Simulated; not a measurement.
# Mn2S2, PBE with spin-orbit coupling: a self-consistent calculation at fixed positions

Program: an electronic-structure code (development build), plane waves with its own PAW datasets. The cell is a known structure type with other elements put in, at an estimated volume. It was generated, and needn't be a real material.

## Input

Lengths are in Å, energies in eV and positions fractional. Keys for the starting density, mixing and convergence are left out.

```yaml
crystal:
  lattice:
    - [0.0, 2.668994, 2.668994]
    - [2.668994, 0.0, 2.668994]
    - [5.337988, 5.337988, 0.0]
  atoms:
    - { symbol: Mn, position: [0.0, 0.0, 0.0], spin: 3.5, spin_axis: [-0.49542, 0.56897, -0.65638] }
    - { symbol: S, position: [0.25, 0.25, 0.125] }
    - { symbol: Mn, position: [0.0, 0.0, 0.5], spin: 3.5, spin_axis: [-0.7915, -0.37085, -0.48581] }
    - { symbol: S, position: [0.25, 0.25, 0.625] }
kpoints:
  mp_grid: { grid: [6, 6, 3], shift: [0.0, 0.0, 0.0] }
magnetization:
  noncollinear: true
  spin_orbit: true
scf:
  occupations: { method: methfessel_paxton, width: 0.1464 }
hamiltonian:
  pseudopotentials: { kind: paw_fr }
  xc: pbe
basis:
  ecutwfc: 420
```

## Result

The moments were held by a constraint that the input above leaves out: spin_locking {"lock_directions": true}.

- Free energy: -9603.8666 eV per cell, -2400.9667 eV per atom (its zero depends on the PAW datasets)
- Energy extrapolated to zero smearing: -9603.8645 eV per cell
- Valence electrons: 42
- k-points at the start of the run: 108
- Spin: spinor wavefunctions
- Total spin moment of the cell: about (-5.7, 0.9, -5.0) μB

Electrons near each atom are the smooth valence density's integral over a sphere (radii in Å: Mn 1.40, S 1.32). The spheres may overlap, only waves up to 11 Å⁻¹ are summed, and the values aren't ionic charges. The spin moments are the program's own, under a smooth weight round each atom that overlaps its neighbours', so an atom can show some of a neighbour's spin and they needn't add up to the total.

| Atom | Electrons | Spin moment (x, y, z), μB |
|---|---|---|
| Mn 1 | 14.44 | -1.84, 2.09, -2.42 |
| S 2 | 5.61 | -0.16, 0.10, -0.17 |
| Mn 3 | 14.44 | -2.92, -1.35, -1.80 |
| S 4 | 5.61 | -0.20, -0.04, -0.15 |

Long-wave Fourier components of the smooth valence density, as its integral over the cell times exp(-iG·r), in electrons:

| h k l | d, Å | Re | Im |
|---|---|---|---|
| 0 0 2 | 3.082 | 21.0 | -5.55 |
| 1 0 0 | 3.082 | 21.0 | -5.56 |
| 1 1 2 | 3.082 | 21.0 | 5.56 |
| 0 1 0 | 3.082 | 21.0 | -5.56 |
| 1 0 2 | 2.669 | 15.0 | 0.00 |
| 0 1 2 | 2.669 | 15.0 | 0.00 |
| 1 1 0 | 2.669 | 15.0 | 0.00 |
| 1 -1 0 | 1.887 | 15.4 | 0.00 |
| 1 0 -2 | 1.887 | 15.4 | 0.00 |
| 1 1 4 | 1.887 | 15.4 | 0.00 |
| 2 1 2 | 1.887 | 15.4 | 0.00 |
| 0 1 -2 | 1.887 | 15.4 | 0.00 |
| 1 2 2 | 1.887 | 15.4 | 0.00 |
| 2 0 2 | 1.609 | 11.6 | 0.16 |
